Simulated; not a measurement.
# Cs2Fe4S6, PBE: a self-consistent calculation at fixed positions

Program: an electronic-structure code (development build), plane waves with its own PAW datasets. The cell is a slab in vacuum. It was generated, and needn't be a real material.

## Input

Lengths are in Å, energies in eV and positions fractional. Keys for the starting density, mixing and convergence are left out.

```yaml
crystal:
  lattice:
    - [5.554186, 0.0, 0.0]
    - [0.075885, 7.533365, 0.0]
    - [0.0, 0.0, 18.19069]
  atoms:
    - { symbol: Cs, position: [0.798175, 0.511321, 0.340317] }
    - { symbol: Cs, position: [0.261075, 0.298654, 0.066979] }
    - { symbol: Fe, position: [0.01514, 0.800836, 0.146654] }
    - { symbol: Fe, position: [0.533527, 0.01814, 0.260775] }
    - { symbol: Fe, position: [0.033029, 0.011157, 0.256981] }
    - { symbol: Fe, position: [0.522684, 0.792045, 0.147843] }
    - { symbol: S, position: [0.772731, 0.044076, 0.159106] }
    - { symbol: S, position: [0.285394, 0.760736, 0.25188] }
    - { symbol: S, position: [0.756273, 0.563313, 0.138333] }
    - { symbol: S, position: [0.306517, 0.258197, 0.268336] }
    - { symbol: S, position: [0.254136, 0.822022, 0.052538] }
    - { symbol: S, position: [0.821183, 0.000167, 0.357597] }
kpoints:
  mp_grid: { grid: [3, 3, 1], shift: [0.5, 0.5, 0.0] }
magnetization:
  spin_polarized: false
scf:
  occupations: { method: fermi_dirac }
  lower_state_search: "off"
hamiltonian:
  pseudopotentials: { kind: paw }
  xc: pbe
basis:
  ecutwfc: 420
```

## Result

- Free energy: -34681.9563 eV per cell, -2890.1630 eV per atom (its zero depends on the PAW datasets)
- Energy extrapolated to zero smearing: -34681.7895 eV per cell
- Valence electrons: 118
- k-points at the start of the run: 5
- Spin: not polarised

Electrons near each atom are the smooth valence density's integral over a sphere (radii in Å: Cs 1.40, Fe 1.40, S 1.32). The spheres may overlap, only waves up to 11 Å⁻¹ are summed, and the values aren't ionic charges.

| Atom | Electrons |
|---|---|
| Cs 1 | 6.68 |
| Cs 2 | 6.68 |
| Fe 3 | 15.90 |
| Fe 4 | 15.80 |
| Fe 5 | 15.86 |
| Fe 6 | 15.91 |
| S 7 | 5.44 |
| S 8 | 5.34 |
| S 9 | 5.33 |
| S 10 | 5.26 |
| S 11 | 5.30 |
| S 12 | 5.26 |

Long-wave Fourier components of the smooth valence density, as its integral over the cell times exp(-iG·r), in electrons:

| h k l | d, Å | Re | Im |
|---|---|---|---|
| 0 0 1 | 18.191 | 28.6 | -95.4 |
| 0 0 2 | 9.095 | -48.0 | -31.9 |
| 0 1 0 | 7.533 | 37.2 | 25.0 |
| 0 1 1 | 6.960 | 23.1 | -18.4 |
| 0 1 -1 | 6.960 | -15.7 | 51.6 |
| 0 0 3 | 6.064 | -13.8 | 11.0 |
| 0 1 2 | 5.802 | -3.64 | -10.8 |
| 0 1 -2 | 5.802 | -56.0 | -0.09 |
| 1 0 0 | 5.554 | 1.61 | 0.33 |
| 1 0 1 | 5.312 | 1.70 | -10.3 |
| 1 0 -1 | 5.312 | -4.89 | -8.32 |
| 1 0 2 | 4.740 | -4.96 | -2.92 |
| 1 0 -2 | 4.740 | 6.53 | -6.59 |
| 0 1 3 | 4.723 | 6.16 | -1.24 |

This state isn't known to be the ground state.
